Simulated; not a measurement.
# Si2, a composed functional: a self-consistent calculation at fixed positions

Program: an electronic-structure code (development build), plane waves with its own PAW datasets. The cell is a known structure type with other elements put in, at an estimated volume. It was generated, and needn't be a real material.

## Input

Lengths are in Å, energies in eV and positions fractional. Keys for the starting density, mixing and convergence are left out.

```yaml
crystal:
  lattice:
    - [0.0, 2.711696, 2.711696]
    - [2.711696, 0.0, 2.711696]
    - [2.711696, 2.711696, 0.0]
  atoms:
    - { symbol: Si, position: [0.0, 0.0, 0.0] }
    - { symbol: Si, position: [0.25, 0.25, 0.25] }
kpoints:
  mp_grid: { grid: [6, 6, 6], shift: [0.0, 0.0, 0.0] }
magnetization:
  spin_polarized: false
scf:
  occupations: { method: fermi_dirac }
  lower_state_search: "off"
hamiltonian:
  pseudopotentials: { kind: paw }
  xc: { exchange: r2scan, correlation: pbesol }
basis:
  ecutwfc: 500
```

## Result

- Free energy: -1282.9134 eV per cell, -641.4567 eV per atom (its zero depends on the PAW datasets)
- Energy extrapolated to zero smearing: -1282.9134 eV per cell
- Valence electrons: 8
- k-points at the start of the run: 16
- Spin: not polarised

Electrons near each atom are the smooth valence density's integral over a sphere (radii in Å: Si 1.40). The spheres may overlap, only waves up to 11 Å⁻¹ are summed, and the values aren't ionic charges.

| Atom | Electrons |
|---|---|
| Si 1 | 3.62 |
| Si 2 | 3.62 |

Long-wave Fourier components of the smooth valence density, as its integral over the cell times exp(-iG·r), in electrons:

| h k l | d, Å | Re | Im |
|---|---|---|---|
| 0 0 1 | 3.131 | 1.26 | -1.26 |
| 0 1 0 | 3.131 | 1.26 | -1.26 |
| 1 0 0 | 3.131 | 1.26 | -1.26 |
| 1 1 1 | 3.131 | 1.26 | 1.26 |
| 0 1 -1 | 1.917 | -0.11 | 0.00 |
| 1 0 -1 | 1.917 | -0.11 | 0.00 |
| 1 1 2 | 1.917 | -0.11 | 0.00 |
| 1 2 1 | 1.917 | -0.11 | 0.00 |
| 1 -1 0 | 1.917 | -0.11 | 0.00 |
| 2 1 1 | 1.917 | -0.11 | 0.00 |
| 1 1 -1 | 1.635 | -0.28 | 0.28 |
| 1 2 0 | 1.635 | -0.28 | -0.28 |
| 1 2 2 | 1.635 | -0.28 | 0.28 |
| 2 1 0 | 1.635 | -0.28 | -0.28 |

This state isn't known to be the ground state.
